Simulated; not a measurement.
# Sc2Ce2Si2, PBE: a self-consistent calculation at fixed positions

Program: an electronic-structure code (development build), plane waves with its own PAW datasets. The cell is strained, with displaced atoms. It was generated, and needn't be a real material.

## Input

Lengths are in Å, energies in eV and positions fractional. Keys for the starting density, mixing and convergence are left out.

```yaml
crystal:
  lattice:
    - [-0.032666, 4.37255, -0.034408]
    - [4.337868, -0.032666, 0.012015]
    - [2.13053, 2.23315, -7.759039]
  atoms:
    - { symbol: Sc, position: [0.493082, 0.997583, 0.018322] }
    - { symbol: Sc, position: [0.989848, 0.490888, 0.01079] }
    - { symbol: Ce, position: [0.349024, 0.319817, 0.35644] }
    - { symbol: Ce, position: [0.637739, 0.66482, 0.661981] }
    - { symbol: Si, position: [0.116545, 0.112676, 0.743361] }
    - { symbol: Si, position: [0.869885, 0.889164, 0.236113] }
kpoints:
  mp_grid: { grid: [4, 4, 3], shift: [0.5, 0.5, 0.0] }
magnetization:
  spin_polarized: true
scf:
  occupations: { method: gaussian, width: 0.181 }
hamiltonian:
  pseudopotentials: { kind: paw }
  xc: pbe
basis:
  ecutwfc: 420
```

## Result

- Free energy: -18697.4693 eV per cell, -3116.2449 eV per atom (its zero depends on the PAW datasets)
- Energy extrapolated to zero smearing: -18697.3342 eV per cell
- Valence electrons: 54
- k-points at the start of the run: 24
- Spin: collinear
- Total spin moment of the cell: about 3.2 μB

Electrons near each atom are the smooth valence density's integral over a sphere (radii in Å: Sc 1.40, Ce 1.40, Si 1.40). The spheres may overlap, only waves up to 11 Å⁻¹ are summed, and the values aren't ionic charges. The spin moments are the program's own, from other spheres that don't overlap.

| Atom | Electrons | Spin moment, μB |
|---|---|---|
| Sc 1 | 9.59 | 0.20 |
| Sc 2 | 9.59 | 0.20 |
| Ce 3 | 9.32 | 0.95 |
| Ce 4 | 9.30 | 0.91 |
| Si 5 | 3.27 | -0.03 |
| Si 6 | 3.37 | -0.03 |

Long-wave Fourier components of the smooth valence density, as its integral over the cell times exp(-iG·r), in electrons:

| h k l | d, Å | Re | Im |
|---|---|---|---|
| 0 0 1 | 7.747 | 8.27 | -1.13 |
| 1 0 1 | 4.225 | -1.00 | 0.99 |
| 1 0 0 | 4.190 | -5.66 | -0.07 |
| 0 1 0 | 4.183 | -3.28 | -0.69 |
| 0 1 1 | 4.171 | -3.64 | -0.47 |
| 0 0 2 | 3.873 | 6.62 | -2.84 |
| 1 0 2 | 3.363 | 8.35 | -0.36 |
| 0 1 -1 | 3.330 | 8.68 | 1.32 |
| 0 1 2 | 3.313 | 8.19 | -1.92 |
| 1 0 -1 | 3.311 | 8.52 | 0.93 |
| 1 -1 0 | 3.102 | -1.02 | -0.17 |
| 1 1 1 | 3.056 | -1.22 | 0.55 |
| 1 -1 1 | 2.895 | -17.9 | 1.29 |
| 1 -1 -1 | 2.865 | -15.6 | -1.47 |

This state isn't known to be the ground state. An open f shell has many self-consistent states, and a run often ends in a higher one.
